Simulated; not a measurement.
# TaAl3, PBE0: a self-consistent calculation at fixed positions

Program: an electronic-structure code (development build), plane waves with its own PAW datasets. The cell matches entry 4312726 of the Crystallography Open Database, at 1.024 times its volume per atom.

## Input

Lengths are in Å, energies in eV and positions fractional. Keys for the starting density, mixing and convergence are left out.

```yaml
crystal:
  lattice:
    - [0.0, 3.871479, 0.0]
    - [3.871479, 0.0, 0.0]
    - [1.935739, 1.935739, -4.30376]
  atoms:
    - { symbol: Ta, position: [0.5, 0.5, 0.0] }
    - { symbol: Al, position: [0.0, 0.0, 0.0] }
    - { symbol: Al, position: [0.75, 0.25, 0.5] }
    - { symbol: Al, position: [0.25, 0.75, 0.5] }
kpoints:
  mp_grid: { grid: [3, 3, 3], shift: [0, 0, 0] }
magnetization:
  spin_polarized: false
scf:
  occupations: { method: fermi_dirac }
hamiltonian:
  pseudopotentials: { kind: paw }
  xc: pbe0
basis:
  ecutwfc: 420
```

## Result

The hybrid ran on the mesh above. Its free energy and density were then corrected to a 5×5×4 mesh, by adding the change that a PBE run showed between the two meshes.

- Free energy: -11545.9416 eV per cell, -2886.4854 eV per atom (its zero depends on the PAW datasets)
- Valence electrons: 22
- k-points at the start of the run: 6
- Spin: not polarised

Electrons near each atom are the smooth valence density's integral over a sphere (radii in Å: Ta 1.40, Al 1.40). The spheres may overlap, only waves up to 11 Å⁻¹ are summed, and the values aren't ionic charges.

| Atom | Electrons |
|---|---|
| Ta 1 | 11.27 |
| Al 2 | 2.34 |
| Al 3 | 2.29 |
| Al 4 | 2.29 |

Long-wave Fourier components of the smooth valence density, as its integral over the cell times exp(-iG·r), in electrons:

| h k l | d, Å | Re | Im |
|---|---|---|---|
| 0 0 1 | 4.304 | 7.75 | 0.00 |
| 0 1 0 | 3.531 | -6.94 | 0.00 |
| 0 1 1 | 3.531 | -6.94 | 0.00 |
| 1 0 0 | 3.531 | -6.94 | 0.00 |
| 1 0 1 | 3.531 | -6.94 | 0.00 |
| 1 -1 0 | 2.737 | 5.50 | 0.00 |
| 1 1 1 | 2.737 | 5.50 | 0.00 |
| 1 1 0 | 2.310 | 4.45 | 0.00 |
| 1 1 2 | 2.310 | 4.45 | 0.00 |
| 1 -1 1 | 2.310 | 4.45 | 0.00 |
| 1 -1 -1 | 2.310 | 4.45 | 0.00 |
| 0 1 2 | 2.305 | -4.30 | 0.00 |
| 0 1 -1 | 2.305 | -4.29 | 0.00 |
| 1 0 2 | 2.305 | -4.30 | 0.00 |

This state isn't known to be the ground state.
